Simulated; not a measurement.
# P4Si2Mg2, a composed functional: a self-consistent calculation at fixed positions

Program: an electronic-structure code (development build), plane waves with its own PAW datasets. The cell matches entry 1568223 of the Crystallography Open Database, at 0.979 times its volume per atom.

## Input

Lengths are in Å, energies in eV and positions fractional. Keys for the starting density, mixing and convergence are left out.

```yaml
crystal:
  lattice:
    - [-2.83715808, 2.83715808, 5.00061769]
    - [2.83715808, -2.83715808, 5.00061769]
    - [2.83715808, 2.83715808, -5.00061769]
  atoms:
    - { symbol: P, position: [0.6679, 0.125, 0.0429] }
    - { symbol: P, position: [0.875, 0.9179, 0.5429] }
    - { symbol: P, position: [0.0821, 0.625, 0.9571] }
    - { symbol: P, position: [0.375, 0.3321, 0.4571] }
    - { symbol: Si, position: [0.0, 0.0, 0.0] }
    - { symbol: Si, position: [0.75, 0.25, 0.5] }
    - { symbol: Mg, position: [0.25, 0.75, 0.5] }
    - { symbol: Mg, position: [0.5, 0.5, 0.0] }
kpoints:
  mp_grid: { grid: [4, 4, 5], shift: [0.0, 0.0, 0.0] }
magnetization:
  spin_polarized: false
scf:
  occupations: { method: gaussian, width: 0.0171 }
  lower_state_search: "off"
hamiltonian:
  pseudopotentials: { kind: paw }
  xc: { exchange: { rpbe: 0.46, rpw86: 0.54 }, correlation: pbe }
basis:
  ecutwfc: 420
```

## Result

- Free energy: -8208.5858 eV per cell, -1026.0732 eV per atom (its zero depends on the PAW datasets)
- Energy extrapolated to zero smearing: -8208.5858 eV per cell
- Valence electrons: 48
- k-points at the start of the run: 27
- Spin: not polarised

Electrons near each atom are the smooth valence density's integral over a sphere (radii in Å: P 1.39, Si 1.40, Mg 1.40). The spheres may overlap, only waves up to 11 Å⁻¹ are summed, and the values aren't ionic charges.

| Atom | Electrons |
|---|---|
| P 1 | 4.83 |
| P 2 | 4.83 |
| P 3 | 4.83 |
| P 4 | 4.83 |
| Si 5 | 3.82 |
| Si 6 | 3.82 |
| Mg 7 | 9.10 |
| Mg 8 | 9.10 |

Long-wave Fourier components of the smooth valence density, as its integral over the cell times exp(-iG·r), in electrons:

| h k l | d, Å | Re | Im |
|---|---|---|---|
| 0 1 0 | 4.935 | -4.73 | 4.73 |
| 0 1 -1 | 4.935 | -4.73 | -4.73 |
| 1 0 0 | 4.935 | -4.73 | -4.73 |
| 1 0 -1 | 4.935 | -4.73 | 4.73 |
| 0 2 -1 | 3.130 | 16.8 | -7.94 |
| 1 1 0 | 3.130 | 16.8 | 7.94 |
| 1 1 -2 | 3.130 | 16.8 | 7.94 |
| 2 0 -1 | 3.130 | 16.8 | -7.94 |
| 2 1 -2 | 2.874 | -6.79 | -6.78 |
| 1 2 -2 | 2.874 | -6.78 | 6.79 |
| 1 2 -1 | 2.874 | -6.79 | -6.78 |
| 2 1 -1 | 2.874 | -6.78 | 6.79 |
| 1 -1 1 | 2.837 | 9.53 | 0.00 |
| 1 -1 -1 | 2.837 | 9.53 | 0.00 |

This state isn't known to be the ground state.
